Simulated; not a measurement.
# Co2Si6V2, PBE: a self-consistent calculation at fixed positions

Program: an electronic-structure code (development build), plane waves with its own PAW datasets. The cell is a known structure type with other elements put in, at an estimated volume. It was generated, and needn't be a real material.

## Input

Lengths are in Å, energies in eV and positions fractional. Keys for the starting density, mixing and convergence are left out.

```yaml
crystal:
  lattice:
    - [3.642095, 0.0, 0.0]
    - [1.821047, -10.512954, 0.0]
    - [0.0, 0.0, -3.570211]
  atoms:
    - { symbol: Co, position: [0.205, 0.59, 0.75] }
    - { symbol: Co, position: [0.795, 0.41, 0.25] }
    - { symbol: Si, position: [0.653, 0.694, 0.75] }
    - { symbol: Si, position: [0.347, 0.306, 0.25] }
    - { symbol: V, position: [0.928, 0.144, 0.75] }
    - { symbol: V, position: [0.072, 0.856, 0.25] }
    - { symbol: Si, position: [0.326, 0.348, 0.75] }
    - { symbol: Si, position: [0.674, 0.652, 0.25] }
    - { symbol: Si, position: [0.525, 0.95, 0.75] }
    - { symbol: Si, position: [0.475, 0.05, 0.25] }
kpoints:
  mp_grid: { grid: [5, 2, 5], shift: [0.5, 0.0, 0.5] }
magnetization:
  spin_polarized: false
scf:
  occupations: { method: fermi_dirac }
  lower_state_search: "off"
hamiltonian:
  pseudopotentials: { kind: paw }
  xc: pbe
basis:
  ecutwfc: 420
```

## Result

- Free energy: -19879.3915 eV per cell, -1987.9392 eV per atom (its zero depends on the PAW datasets)
- Energy extrapolated to zero smearing: -19879.2292 eV per cell
- Valence electrons: 84
- k-points at the start of the run: 18
- Spin: not polarised

Electrons near each atom are the smooth valence density's integral over a sphere (radii in Å: Co 1.39, Si 1.40, V 1.40). The spheres may overlap, only waves up to 11 Å⁻¹ are summed, and the values aren't ionic charges.

| Atom | Electrons |
|---|---|
| Co 1 | 17.05 |
| Co 2 | 17.05 |
| Si 3 | 4.97 |
| Si 4 | 4.97 |
| V 5 | 11.98 |
| V 6 | 11.98 |
| Si 7 | 4.54 |
| Si 8 | 4.54 |
| Si 9 | 4.07 |
| Si 10 | 4.07 |

Long-wave Fourier components of the smooth valence density, as its integral over the cell times exp(-iG·r), in electrons:

| h k l | d, Å | Re | Im |
|---|---|---|---|
| 0 1 0 | 10.513 | -12.4 | 0.00 |
| 0 2 0 | 5.256 | 6.28 | 0.00 |
| 1 1 0 | 3.589 | 17.7 | 0.00 |
| 1 0 0 | 3.589 | 17.7 | 0.00 |
| 0 3 0 | 3.504 | -5.33 | 0.00 |
| 0 1 1 | 3.381 | -1.49 | 0.00 |
| 0 1 -1 | 3.381 | 1.49 | 0.00 |
| 1 2 0 | 3.232 | -12.9 | 0.00 |
| 1 -1 0 | 3.232 | -12.9 | 0.00 |
| 0 2 1 | 2.953 | 37.0 | 0.00 |
| 0 2 -1 | 2.953 | -37.0 | 0.00 |
| 1 3 0 | 2.753 | 11.3 | 0.00 |
| 1 -2 0 | 2.753 | 11.3 | 0.00 |
| 0 4 0 | 2.628 | -29.0 | 0.00 |

This state isn't known to be the ground state.
